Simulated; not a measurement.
# Sn2LaNi2, PBE: a self-consistent calculation at fixed positions

Program: an electronic-structure code (development build), plane waves with its own PAW datasets. The cell matches entry 1539400 of the Crystallography Open Database, at 1.003 times its volume per atom.

## Input

Lengths are in Å, energies in eV and positions fractional. Keys for the starting density, mixing and convergence are left out.

```yaml
crystal:
  lattice:
    - [0.0, 4.4654, 0.0]
    - [4.4654, 0.0, 0.0]
    - [2.2327, 2.2327, -5.100026]
  atoms:
    - { symbol: Sn, position: [0.375, 0.375, 0.25] }
    - { symbol: Sn, position: [0.625, 0.625, 0.75] }
    - { symbol: La, position: [0.0, 0.0, 0.0] }
    - { symbol: Ni, position: [0.75, 0.25, 0.5] }
    - { symbol: Ni, position: [0.25, 0.75, 0.5] }
kpoints:
  mp_grid: { grid: [5, 5, 4], shift: [0.5, 0.5, 0.0] }
magnetization:
  spin_polarized: false
scf:
  occupations: { method: fermi_dirac }
  lower_state_search: "off"
hamiltonian:
  pseudopotentials: { kind: paw }
  xc: pbe
basis:
  ecutwfc: 420
```

## Result

- Free energy: -29980.1534 eV per cell, -5996.0307 eV per atom (its zero depends on the PAW datasets)
- Energy extrapolated to zero smearing: -29980.0891 eV per cell
- Valence electrons: 75
- k-points at the start of the run: 33
- Spin: not polarised

Electrons near each atom are the smooth valence density's integral over a sphere (radii in Å: Sn 1.40, La 1.40, Ni 1.38). The spheres may overlap, only waves up to 11 Å⁻¹ are summed, and the values aren't ionic charges.

| Atom | Electrons |
|---|---|
| Sn 1 | 12.59 |
| Sn 2 | 12.59 |
| La 3 | 8.15 |
| Ni 4 | 17.64 |
| Ni 5 | 17.64 |

Long-wave Fourier components of the smooth valence density, as its integral over the cell times exp(-iG·r), in electrons:

| h k l | d, Å | Re | Im |
|---|---|---|---|
| 0 0 1 | 5.100 | -25.0 | 0.00 |
| 0 1 0 | 4.091 | -8.32 | 0.00 |
| 0 1 1 | 4.091 | -8.32 | 0.00 |
| 1 0 0 | 4.091 | -8.32 | 0.00 |
| 1 0 1 | 4.091 | -8.32 | 0.00 |
| 1 1 1 | 3.158 | -6.64 | 0.00 |
| 1 -1 0 | 3.158 | -6.65 | 0.00 |
| 0 1 2 | 2.705 | 13.7 | 0.00 |
| 0 1 -1 | 2.705 | 13.7 | 0.00 |
| 1 0 2 | 2.705 | 13.7 | 0.00 |
| 1 0 -1 | 2.705 | 13.7 | 0.00 |
| 1 1 0 | 2.685 | 28.9 | 0.00 |
| 1 1 2 | 2.685 | 28.9 | 0.00 |
| 1 -1 1 | 2.685 | 28.9 | 0.00 |

This state isn't known to be the ground state.
